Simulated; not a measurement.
# Pb7Ho2SZr3, PBE: a self-consistent calculation at fixed positions

Program: an electronic-structure code (development build), plane waves with its own PAW datasets. The cell is a stack of two films. It was generated, and needn't be a real material.

## Input

Lengths are in Å, energies in eV and positions fractional. Keys for the starting density, mixing and convergence are left out.

```yaml
crystal:
  lattice:
    - [4.725379, -0.010945, 0.02466]
    - [-0.010945, 4.698816, 0.064313]
    - [0.076887, 0.200519, 14.863657]
  atoms:
    - { symbol: Pb, position: [0.025099, 0.82592, 0.243719] }
    - { symbol: Pb, position: [0.039972, 0.799084, 0.577713] }
    - { symbol: Pb, position: [0.04128, 0.27836, 0.083417] }
    - { symbol: Pb, position: [0.994922, 0.287299, 0.419696] }
    - { symbol: Pb, position: [0.525691, 0.306747, 0.254734] }
    - { symbol: Pb, position: [0.535436, 0.295796, 0.580002] }
    - { symbol: Ho, position: [0.506537, 0.794525, 0.082646] }
    - { symbol: Ho, position: [0.493667, 0.792747, 0.411555] }
    - { symbol: Pb, position: [0.413711, 0.162389, 0.921979] }
    - { symbol: S, position: [0.876551, 0.656884, 0.759845] }
    - { symbol: Zr, position: [0.904772, 0.65447, 0.925652] }
    - { symbol: Zr, position: [0.422366, 0.670651, 0.753827] }
    - { symbol: Zr, position: [0.867322, 0.181499, 0.759225] }
kpoints:
  mp_grid: { grid: [4, 4, 2], shift: [0.0, 0.5, 0.5] }
magnetization:
  spin_polarized: false
scf:
  occupations: { method: fermi_dirac }
  lower_state_search: "off"
hamiltonian:
  pseudopotentials: { kind: paw }
  xc: pbe
basis:
  ecutwfc: 420
```

## Result

- Free energy: -119434.8421 eV per cell, -9187.2955 eV per atom (its zero depends on the PAW datasets)
- Energy extrapolated to zero smearing: -119434.0911 eV per cell
- Valence electrons: 182
- k-points at the start of the run: 16
- Spin: not polarised

Electrons near each atom are the smooth valence density's integral over a sphere (radii in Å: Pb 1.40, Ho 1.40, S 1.32, Zr 1.40). The spheres may overlap, only waves up to 11 Å⁻¹ are summed, and the values aren't ionic charges.

| Atom | Electrons |
|---|---|
| Pb 1 | 12.08 |
| Pb 2 | 12.08 |
| Pb 3 | 12.16 |
| Pb 4 | 12.10 |
| Pb 5 | 12.08 |
| Pb 6 | 12.09 |
| Ho 7 | 19.03 |
| Ho 8 | 18.97 |
| Pb 9 | 12.15 |
| S 10 | 6.21 |
| Zr 11 | 10.04 |
| Zr 12 | 10.33 |
| Zr 13 | 10.29 |

Long-wave Fourier components of the smooth valence density, as its integral over the cell times exp(-iG·r), in electrons:

| h k l | d, Å | Re | Im |
|---|---|---|---|
| 0 0 1 | 14.859 | 0.15 | -8.02 |
| 0 0 2 | 7.429 | 6.93 | 0.52 |
| 0 0 3 | 4.953 | -1.33 | -15.9 |
| 1 0 0 | 4.725 | -14.2 | 2.28 |
| 0 1 0 | 4.697 | 4.00 | 13.1 |
| 1 0 1 | 4.517 | -7.20 | 5.93 |
| 0 1 1 | 4.514 | 5.43 | -6.78 |
| 1 0 -1 | 4.489 | 4.70 | -8.38 |
| 0 1 -1 | 4.444 | -2.80 | 5.40 |
| 0 1 2 | 4.020 | 5.88 | 1.42 |
| 1 0 2 | 4.006 | -8.87 | -8.80 |
| 1 0 -2 | 3.968 | -5.10 | -3.53 |
| 0 1 -2 | 3.922 | 2.14 | 2.46 |
| 0 0 4 | 3.715 | -2.26 | -5.16 |

This state isn't known to be the ground state.
